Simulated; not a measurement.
# Pd3Tl3Ce3, PBE +U: a self-consistent calculation at fixed positions

Program: an electronic-structure code (development build), plane waves with its own PAW datasets. The cell is a slab in vacuum. It was generated, and needn't be a real material.

## Input

Lengths are in Å, energies in eV and positions fractional. Keys for the starting density, mixing and convergence are left out.

```yaml
crystal:
  lattice:
    - [3.917223, 0.0, 0.0]
    - [0.032539, -7.792515, 0.0]
    - [0.0, 0.0, 22.66814085]
  atoms:
    - { symbol: Pd, position: [0.497448, 0.719626, 0.50439595], spin: 1.0 }
    - { symbol: Tl, position: [0.986606, 0.580519, 0.57357702] }
    - { symbol: Tl, position: [0.98166, 0.612113, 0.43118541] }
    - { symbol: Tl, position: [0.983175, 0.966377, 0.50046921] }
    - { symbol: Pd, position: [0.992852, 0.204624, 0.60164351], spin: 1.0 }
    - { symbol: Pd, position: [0.999161, 0.246178, 0.40292087], spin: 1.0 }
    - { symbol: Ce, position: [0.497155, 0.96167, 0.37497561], spin: 1.0 }
    - { symbol: Ce, position: [0.495716, 0.9023, 0.62502439], spin: 1.0 }
    - { symbol: Ce, position: [0.506446, 0.309058, 0.50618949], spin: 1.0 }
kpoints:
  mp_grid: { grid: [5, 3, 1], shift: [0.5, 0.0, 0.0] }
magnetization:
  spin_polarized: true
scf:
  occupations: { method: fermi_dirac }
hamiltonian:
  pseudopotentials: { kind: paw }
  xc: pbe
  hubbard:
    sites: [{ species: Ce, l: f, u_eff: 5.85 }]
    projectors: all-electron-ortho-atomic
efield:
  axis: 3
  dipole_correction: true
basis:
  ecutwfc: 420
```

## Result

- Free energy: -74976.4225 eV per cell, -8330.7136 eV per atom (its zero depends on the PAW datasets)
- Energy extrapolated to zero smearing: -74976.2778 eV per cell
- Valence electrons: 129
- k-points at the start of the run: 8
- Spin: collinear
- Total spin moment of the cell: about 3.7 μB

Electrons near each atom are the smooth valence density's integral over a sphere (radii in Å: Pd 1.40, Tl 1.40, Ce 1.40). The spheres may overlap, only waves up to 11 Å⁻¹ are summed, and the values aren't ionic charges. The spin moments are the program's own, from other spheres that don't overlap.

| Atom | Electrons | Spin moment, μB |
|---|---|---|
| Pd 1 | 17.50 | 0.01 |
| Tl 2 | 11.43 | 0.00 |
| Tl 3 | 11.39 | 0.00 |
| Tl 4 | 11.44 | 0.00 |
| Pd 5 | 17.19 | -0.01 |
| Pd 6 | 17.19 | 0.00 |
| Ce 7 | 9.26 | 1.07 |
| Ce 8 | 9.26 | 1.05 |
| Ce 9 | 9.33 | 1.01 |

Long-wave Fourier components of the smooth valence density, as its integral over the cell times exp(-iG·r), in electrons:

| h k l | d, Å | Re | Im |
|---|---|---|---|
| 0 0 1 | 22.668 | -111 | 1.75 |
| 0 0 2 | 11.334 | 67.4 | -2.68 |
| 0 1 0 | 7.793 | 8.43 | -2.20 |
| 0 0 3 | 7.556 | -19.4 | 2.48 |
| 0 1 1 | 7.369 | -5.93 | 0.06 |
| 0 1 -1 | 7.369 | -2.28 | -0.93 |
| 0 1 2 | 6.421 | -2.71 | 6.63 |
| 0 1 -2 | 6.421 | -7.79 | 8.40 |
| 0 0 4 | 5.667 | -12.7 | -1.53 |
| 0 1 3 | 5.425 | 9.92 | -15.6 |
| 0 1 -3 | 5.425 | 13.7 | -17.6 |
| 0 1 4 | 4.583 | -9.42 | 23.5 |
| 0 1 -4 | 4.583 | -10.6 | 24.6 |
| 0 0 5 | 4.534 | 20.7 | 0.64 |

This state isn't known to be the ground state. An open f shell has many self-consistent states, and a run often ends in a higher one.
